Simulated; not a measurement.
# Th2Mg4, PBE: a self-consistent calculation at fixed positions

Program: an electronic-structure code (development build), plane waves with its own PAW datasets. The cell is strained, with displaced atoms. It was generated, and needn't be a real material.

## Input

Lengths are in Å, energies in eV and positions fractional. Keys for the starting density, mixing and convergence are left out.

```yaml
crystal:
  lattice:
    - [-0.003615, 4.269722, 4.296159]
    - [4.244652, -0.006641, 4.299185]
    - [4.233978, 4.262074, 0.004033]
  atoms:
    - { symbol: Th, position: [0.085879, 0.978397, 0.963463] }
    - { symbol: Th, position: [0.282145, 0.216304, 0.310169] }
    - { symbol: Mg, position: [0.607527, 0.619114, 0.686419] }
    - { symbol: Mg, position: [0.104987, 0.611085, 0.642724] }
    - { symbol: Mg, position: [0.63146, 0.590301, 0.068935] }
    - { symbol: Mg, position: [0.645754, 0.201696, 0.639302] }
kpoints:
  mp_grid: { grid: [4, 4, 4], shift: [0.0, 0.5, 0.0] }
magnetization:
  spin_polarized: false
scf:
  occupations: { method: fermi_dirac }
  lower_state_search: "off"
hamiltonian:
  pseudopotentials: { kind: paw }
  xc: pbe
basis:
  ecutwfc: 420
```

## Result

- Free energy: -34160.3829 eV per cell, -5693.3972 eV per atom (its zero depends on the PAW datasets)
- Energy extrapolated to zero smearing: -34160.2914 eV per cell
- Valence electrons: 64
- k-points at the start of the run: 32
- Spin: not polarised

Electrons near each atom are the smooth valence density's integral over a sphere (radii in Å: Th 1.40, Mg 1.40). The spheres may overlap, only waves up to 11 Å⁻¹ are summed, and the values aren't ionic charges.

| Atom | Electrons |
|---|---|
| Th 1 | 8.57 |
| Th 2 | 8.53 |
| Mg 3 | 9.22 |
| Mg 4 | 9.02 |
| Mg 5 | 9.14 |
| Mg 6 | 9.00 |

Long-wave Fourier components of the smooth valence density, as its integral over the cell times exp(-iG·r), in electrons:

| h k l | d, Å | Re | Im |
|---|---|---|---|
| 0 1 0 | 4.937 | -8.35 | 1.34 |
| 1 0 0 | 4.932 | -5.94 | 1.75 |
| 1 1 1 | 4.926 | 1.52 | -5.43 |
| 0 0 1 | 4.920 | -1.82 | 12.3 |
| 1 1 0 | 4.296 | 5.13 | -4.21 |
| 1 0 1 | 4.269 | -5.91 | 1.74 |
| 0 1 1 | 4.241 | -3.34 | 1.41 |
| 2 1 1 | 3.029 | 3.05 | -7.16 |
| 0 1 -1 | 3.028 | 6.67 | 9.71 |
| 1 2 1 | 3.021 | 10.0 | 13.5 |
| 1 0 -1 | 3.015 | 6.14 | 2.20 |
| 1 -1 0 | 3.014 | 6.50 | -7.81 |
| 1 1 2 | 3.004 | 8.23 | -8.73 |
| 1 2 0 | 2.588 | 11.4 | 5.56 |

This state isn't known to be the ground state.
